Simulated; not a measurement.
# I2Cu2, PBE +U: a self-consistent calculation at fixed positions

Program: an electronic-structure code (development build), plane waves with its own PAW datasets. The cell matches entry 7222857 of the Crystallography Open Database, at 0.982 times its volume per atom.

## Input

Lengths are in Å, energies in eV and positions fractional. Keys for the starting density, mixing and convergence are left out.

```yaml
crystal:
  lattice:
    - [3.0559599, 3.0559599, 6.1119198]
    - [-3.0559599, 3.0559599, 0.0]
    - [3.0559599, 3.0559599, 0.0]
  atoms:
    - { symbol: I, position: [0.25, 0.0, 0.25] }
    - { symbol: I, position: [0.75, 0.5, 0.25] }
    - { symbol: Cu, position: [0.0, 0.0, 0.0], spin: 1, spin_axis: [0.70711, 0.70711, 0.0] }
    - { symbol: Cu, position: [0.5, 0.5, 0.0], spin: 1, spin_axis: [0.70711, 0.70711, 0.0] }
kpoints:
  mp_grid: { grid: [3, 4, 5], shift: [0.0, 0.0, 0.5] }
magnetization:
  noncollinear: true
  spin_orbit: false
scf:
  occupations: { method: cold, width: 0.1661 }
hamiltonian:
  pseudopotentials: { kind: paw }
  xc: pbe
  hubbard:
    projectors: all-electron-ortho-atomic
    sites: [{ species: Cu, l: d, u_eff: 6.1 }]
basis:
  ecutwfc: 420
```

## Result

- Free energy: -28276.3452 eV per cell, -7069.0863 eV per atom (its zero depends on the PAW datasets)
- Energy extrapolated to zero smearing: -28276.3452 eV per cell
- Valence electrons: 72
- k-points at the start of the run: 32
- Spin: spinor wavefunctions, with every site's spin moment under 0.01 μB

Electrons near each atom are the smooth valence density's integral over a sphere (radii in Å: I 1.40, Cu 1.40). The spheres may overlap, only waves up to 11 Å⁻¹ are summed, and the values aren't ionic charges.

| Atom | Electrons |
|---|---|
| I 1 | 15.20 |
| I 2 | 15.20 |
| Cu 3 | 18.37 |
| Cu 4 | 18.37 |

Eigenvalues of the Hubbard occupation matrices (spin and orbital together):

- Cu 3 3d: 0.99 0.99 0.99 0.99 0.99 0.99 1.00 1.00 1.00 1.00
- Cu 4 3d: 0.99 0.99 0.99 0.99 0.99 0.99 1.00 1.00 1.00 1.00

Long-wave Fourier components of the smooth valence density, as its integral over the cell times exp(-iG·r), in electrons:

| h k l | d, Å | Re | Im |
|---|---|---|---|
| 0 0 1 | 3.529 | 31.2 | -22.9 |
| 1 1 0 | 3.529 | 31.2 | -22.9 |
| 1 -1 0 | 3.529 | 31.2 | -22.9 |
| 2 0 1 | 3.529 | 31.2 | 22.9 |
| 1 1 1 | 3.056 | 8.94 | 0.00 |
| 1 -1 1 | 3.056 | 8.94 | 0.00 |
| 2 0 0 | 3.056 | 8.94 | 0.00 |
| 0 2 0 | 2.161 | 38.6 | 0.00 |
| 1 1 -1 | 2.161 | 38.6 | 0.00 |
| 1 -1 -1 | 2.161 | 38.6 | 0.00 |
| 2 0 2 | 2.161 | 38.6 | 0.00 |
| 3 1 1 | 2.161 | 38.6 | 0.00 |
| 3 -1 1 | 2.161 | 38.6 | 0.00 |
| 0 2 1 | 1.843 | 21.4 | -11.5 |

This state isn't known to be the ground state.
